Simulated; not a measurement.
# Au2Pb4, HSE06: a self-consistent calculation at fixed positions

Program: an electronic-structure code (development build), plane waves with its own PAW datasets. The cell matches entry 9009123 of the Crystallography Open Database, at 0.987 times its volume per atom.

## Input

Lengths are in Å, energies in eV and positions fractional. Keys for the starting density, mixing and convergence are left out.

```yaml
crystal:
  lattice:
    - [0.0, 0.0, 5.619398]
    - [3.639068, -3.639068, 2.809699]
    - [3.639068, 3.639068, -2.809699]
  atoms:
    - { symbol: Au, position: [0.25, 0.0, 0.0] }
    - { symbol: Au, position: [0.75, 0.0, 0.0] }
    - { symbol: Pb, position: [0.667, 0.5, 0.834] }
    - { symbol: Pb, position: [0.167, 0.166, 0.5] }
    - { symbol: Pb, position: [0.333, 0.5, 0.166] }
    - { symbol: Pb, position: [0.833, 0.834, 0.5] }
kpoints:
  mp_grid: { grid: [3, 2, 2], shift: [0, 0, 0] }
magnetization:
  spin_polarized: false
scf:
  occupations: { method: fermi_dirac }
hamiltonian:
  pseudopotentials: { kind: paw }
  xc: hse06
basis:
  ecutwfc: 420
```

## Result

The hybrid ran on the mesh above. Its free energy and density were then corrected to a 4×4×4 mesh, by adding the change that a PBE run showed between the two meshes.

- Free energy: -73945.0821 eV per cell, -12324.1804 eV per atom (its zero depends on the PAW datasets)
- Valence electrons: 94
- k-points at the start of the run: 6
- Spin: not polarised

Electrons near each atom are the smooth valence density's integral over a sphere (radii in Å: Au 1.40, Pb 1.40). The spheres may overlap, only waves up to 11 Å⁻¹ are summed, and the values aren't ionic charges.

| Atom | Electrons |
|---|---|
| Au 1 | 17.92 |
| Au 2 | 17.92 |
| Pb 3 | 11.99 |
| Pb 4 | 11.99 |
| Pb 5 | 11.99 |
| Pb 6 | 11.99 |

Long-wave Fourier components of the smooth valence density, as its integral over the cell times exp(-iG·r), in electrons:

| h k l | d, Å | Re | Im |
|---|---|---|---|
| 0 0 1 | 5.146 | 21.0 | 0.00 |
| 0 1 0 | 5.146 | 21.0 | 0.00 |
| 0 1 1 | 3.639 | 9.26 | 0.00 |
| 0 1 -1 | 3.639 | 9.27 | 0.00 |
| 1 0 1 | 2.817 | -20.9 | 0.00 |
| 1 0 -2 | 2.817 | 20.9 | 0.00 |
| 1 1 1 | 2.817 | 20.9 | 0.00 |
| 1 1 -2 | 2.817 | -20.9 | 0.00 |
| 1 2 0 | 2.817 | -20.9 | 0.00 |
| 1 2 -1 | 2.817 | 20.9 | 0.00 |
| 1 -1 0 | 2.817 | 20.9 | 0.00 |
| 1 -1 -1 | 2.817 | -20.9 | 0.00 |
| 2 1 -1 | 2.810 | 5.64 | 0.00 |
| 0 0 2 | 2.573 | 26.4 | 0.00 |

This state isn't known to be the ground state.
